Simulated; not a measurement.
# Ge4Ba2Al4, a composed functional: a self-consistent calculation at fixed positions

Program: an electronic-structure code (development build), plane waves with its own PAW datasets. The cell is a slab in vacuum. It was generated, and needn't be a real material.

## Input

Lengths are in Å, energies in eV and positions fractional. Keys for the starting density, mixing and convergence are left out.

```yaml
crystal:
  lattice:
    - [7.328618, 0.0, 0.0]
    - [-1.146229, 4.006768, 0.0]
    - [0.0, 0.0, 16.863302]
  atoms:
    - { symbol: Ge, position: [0.754301, 0.376031, 0.031399] }
    - { symbol: Ge, position: [0.921238, 0.506875, 0.267345] }
    - { symbol: Ge, position: [0.425131, 0.73863, 0.202815] }
    - { symbol: Ge, position: [0.574532, 0.815369, 0.441017] }
    - { symbol: Ba, position: [0.073, 0.024019, 0.110368] }
    - { symbol: Ba, position: [0.228412, 0.156604, 0.358971] }
    - { symbol: Al, position: [0.609852, 0.294359, 0.179124] }
    - { symbol: Al, position: [0.77471, 0.431177, 0.420322] }
    - { symbol: Al, position: [0.538403, 0.744694, 0.066754] }
    - { symbol: Al, position: [0.696858, 0.900008, 0.298308] }
kpoints:
  mp_grid: { grid: [3, 5, 1], shift: [0.5, 0.5, 0.0] }
magnetization:
  spin_polarized: false
scf:
  occupations: { method: fermi_dirac }
  lower_state_search: "off"
hamiltonian:
  pseudopotentials: { kind: paw }
  xc: { exchange: { pbe: 0.15, rpw86: 0.85 }, correlation: pbe }
basis:
  ecutwfc: 420
```

## Result

- Free energy: -31468.6203 eV per cell, -3146.8620 eV per atom (its zero depends on the PAW datasets)
- Energy extrapolated to zero smearing: -31468.5524 eV per cell
- Valence electrons: 88
- k-points at the start of the run: 8
- Spin: not polarised

Electrons near each atom are the smooth valence density's integral over a sphere (radii in Å: Ge 1.40, Ba 1.40, Al 1.40). The spheres may overlap, only waves up to 11 Å⁻¹ are summed, and the values aren't ionic charges.

| Atom | Electrons |
|---|---|
| Ge 1 | 12.85 |
| Ge 2 | 12.99 |
| Ge 3 | 13.22 |
| Ge 4 | 12.93 |
| Ba 5 | 7.34 |
| Ba 6 | 7.31 |
| Al 7 | 2.22 |
| Al 8 | 1.98 |
| Al 9 | 2.06 |
| Al 10 | 2.18 |

Long-wave Fourier components of the smooth valence density, as its integral over the cell times exp(-iG·r), in electrons:

| h k l | d, Å | Re | Im |
|---|---|---|---|
| 0 0 1 | 16.863 | 4.98 | -55.9 |
| 0 0 2 | 8.432 | -2.75 | -0.99 |
| 1 0 0 | 7.046 | -7.64 | 14.3 |
| 1 0 1 | 6.501 | 9.86 | 7.06 |
| 1 0 -1 | 6.501 | 6.85 | 4.17 |
| 0 0 3 | 5.621 | 1.98 | -9.73 |
| 1 0 2 | 5.407 | -9.21 | 12.6 |
| 1 0 -2 | 5.407 | -7.09 | 16.3 |
| 1 0 3 | 4.394 | 19.9 | 17.7 |
| 1 0 -3 | 4.394 | 9.40 | 1.57 |
| 0 0 4 | 4.216 | 12.9 | 4.82 |
| 0 1 0 | 4.007 | -8.05 | 9.36 |
| 1 -1 0 | 3.986 | -12.4 | 4.50 |
| 0 1 1 | 3.898 | 1.05 | -4.78 |

This state isn't known to be the ground state.
